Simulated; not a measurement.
# Se4Ag4Te4, r2SCAN: a self-consistent calculation at fixed positions

Program: an electronic-structure code (development build), plane waves with its own PAW datasets. The cell is a known structure type with other elements put in, at an estimated volume. It was generated, and needn't be a real material.

## Input

Lengths are in Å, energies in eV and positions fractional. Keys for the starting density, mixing and convergence are left out.

```yaml
crystal:
  lattice:
    - [7.680632, 0.0, 0.0]
    - [0.0, 4.764692, 0.0]
    - [0.0, 0.0, 8.928339]
  atoms:
    - { symbol: Se, position: [0.3179, 0.25, 0.1048] }
    - { symbol: Se, position: [0.1821, 0.75, 0.6048] }
    - { symbol: Se, position: [0.8179, 0.25, 0.3952] }
    - { symbol: Se, position: [0.6821, 0.75, 0.8952] }
    - { symbol: Ag, position: [0.6706, 0.25, 0.0822] }
    - { symbol: Ag, position: [0.8294, 0.75, 0.5822] }
    - { symbol: Ag, position: [0.1706, 0.25, 0.4178] }
    - { symbol: Ag, position: [0.3294, 0.75, 0.9178] }
    - { symbol: Te, position: [0.5005, 0.25, 0.6772] }
    - { symbol: Te, position: [0.9995, 0.75, 0.1772] }
    - { symbol: Te, position: [0.0005, 0.25, 0.8228] }
    - { symbol: Te, position: [0.4995, 0.75, 0.3228] }
kpoints:
  mp_grid: { grid: [3, 4, 2], shift: [0.5, 0.5, 0.0] }
magnetization:
  spin_polarized: false
scf:
  occupations: { method: fermi_dirac }
  lower_state_search: "off"
hamiltonian:
  pseudopotentials: { kind: paw }
  xc: r2scan
basis:
  ecutwfc: 500
```

## Result

- Free energy: -80302.6086 eV per cell, -6691.8841 eV per atom (its zero depends on the PAW datasets)
- Energy extrapolated to zero smearing: -80302.4206 eV per cell
- Valence electrons: 204
- k-points at the start of the run: 8
- Spin: not polarised

Electrons near each atom are the smooth valence density's integral over a sphere (radii in Å: Se 1.40, Ag 1.40, Te 1.40). The spheres may overlap, only waves up to 11 Å⁻¹ are summed, and the values aren't ionic charges.

| Atom | Electrons |
|---|---|
| Se 1 | 14.76 |
| Se 2 | 14.76 |
| Se 3 | 14.76 |
| Se 4 | 14.76 |
| Ag 5 | 17.84 |
| Ag 6 | 17.84 |
| Ag 7 | 17.84 |
| Ag 8 | 17.84 |
| Te 9 | 13.80 |
| Te 10 | 13.80 |
| Te 11 | 13.80 |
| Te 12 | 13.80 |

Long-wave Fourier components of the smooth valence density, as its integral over the cell times exp(-iG·r), in electrons:

| h k l | d, Å | Re | Im |
|---|---|---|---|
| 1 0 1 | 5.823 | -22.7 | 0.00 |
| 1 0 -1 | 5.823 | -22.7 | 0.00 |
| 0 0 2 | 4.464 | 15.4 | 0.00 |
| 0 1 1 | 4.204 | -19.2 | 0.00 |
| 0 1 -1 | 4.204 | 19.2 | 0.00 |
| 1 0 2 | 3.860 | 0.43 | 0.00 |
| 1 0 -2 | 3.860 | -0.43 | 0.00 |
| 2 0 0 | 3.840 | -19.5 | 0.00 |
| 1 1 1 | 3.687 | 8.55 | 0.00 |
| 1 1 -1 | 3.687 | 8.55 | 0.00 |
| 1 -1 1 | 3.687 | -8.55 | 0.00 |
| 1 -1 -1 | 3.687 | -8.55 | 0.00 |
| 2 0 1 | 3.528 | -1.11 | 0.00 |
| 2 0 -1 | 3.528 | 1.11 | 0.00 |

This state isn't known to be the ground state.
